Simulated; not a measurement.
# As4Nb5Pd4, a composed functional: a self-consistent calculation at fixed positions

Program: an electronic-structure code (development build), plane waves with its own PAW datasets. The cell is strained, with displaced atoms. It was generated, and needn't be a real material.

## Input

Lengths are in Å, energies in eV and positions fractional. Keys for the starting density, mixing and convergence are left out.

```yaml
crystal:
  lattice:
    - [-0.008657, -0.004693, 3.781065]
    - [5.223139, -5.243326, 1.885065]
    - [5.250745, 5.262274, -1.908944]
  atoms:
    - { symbol: As, position: [0.273076, 0.827515, 0.310309] }
    - { symbol: As, position: [0.063059, 0.694262, 0.827082] }
    - { symbol: As, position: [0.78474, 0.177661, 0.695745] }
    - { symbol: As, position: [0.94734, 0.304806, 0.172395] }
    - { symbol: Nb, position: [0.42554, 0.91885, 0.688788] }
    - { symbol: Nb, position: [0.309362, 0.315074, 0.926196] }
    - { symbol: Nb, position: [0.638332, 0.063426, 0.319776] }
    - { symbol: Nb, position: [0.705746, 0.680242, 0.062501] }
    - { symbol: Pd, position: [0.089068, 0.287743, 0.510681] }
    - { symbol: Pd, position: [0.377333, 0.487837, 0.295331] }
    - { symbol: Pd, position: [0.893556, 0.680063, 0.494551] }
    - { symbol: Pd, position: [0.594241, 0.51212, 0.712743] }
    - { symbol: Nb, position: [0.998045, 0.99593, 0.007531] }
kpoints:
  mp_grid: { grid: [5, 3, 3], shift: [0.5, 0.5, 0.0] }
magnetization:
  spin_polarized: false
scf:
  occupations: { method: fermi_dirac }
  lower_state_search: "off"
hamiltonian:
  pseudopotentials: { kind: paw }
  xc: { exchange: r2scan, correlation: pbe }
basis:
  ecutwfc: 500
```

## Result

- Free energy: -70219.7799 eV per cell, -5401.5215 eV per atom (its zero depends on the PAW datasets)
- Energy extrapolated to zero smearing: -70219.6781 eV per cell
- Valence electrons: 197
- k-points at the start of the run: 23
- Spin: not polarised

Electrons near each atom are the smooth valence density's integral over a sphere (radii in Å: As 1.40, Nb 1.40, Pd 1.40). The spheres may overlap, only waves up to 11 Å⁻¹ are summed, and the values aren't ionic charges.

| Atom | Electrons |
|---|---|
| As 1 | 14.66 |
| As 2 | 14.80 |
| As 3 | 14.68 |
| As 4 | 14.67 |
| Nb 5 | 11.27 |
| Nb 6 | 11.29 |
| Nb 7 | 11.30 |
| Nb 8 | 11.30 |
| Pd 9 | 17.61 |
| Pd 10 | 17.59 |
| Pd 11 | 17.57 |
| Pd 12 | 17.65 |
| Nb 13 | 11.48 |

Long-wave Fourier components of the smooth valence density, as its integral over the cell times exp(-iG·r), in electrons:

| h k l | d, Å | Re | Im |
|---|---|---|---|
| 0 0 1 | 7.429 | -15.4 | 1.41 |
| 0 1 0 | 7.402 | -18.4 | -0.04 |
| 0 1 -1 | 5.250 | 6.42 | 2.39 |
| 0 1 1 | 5.237 | 4.02 | -0.55 |
| 0 0 2 | 3.715 | -18.4 | 1.52 |
| 0 2 0 | 3.701 | -17.1 | -2.62 |
| 1 0 -1 | 3.562 | 15.0 | -0.45 |
| 1 1 -1 | 3.560 | 11.0 | 2.43 |
| 1 0 0 | 3.555 | 13.3 | 1.43 |
| 1 1 0 | 3.551 | 7.38 | -3.88 |
| 0 1 -2 | 3.323 | 20.3 | 0.58 |
| 0 1 2 | 3.317 | -11.0 | -0.84 |
| 0 2 -1 | 3.316 | -11.6 | 6.06 |
| 0 2 1 | 3.309 | 20.3 | 0.39 |

This state isn't known to be the ground state.
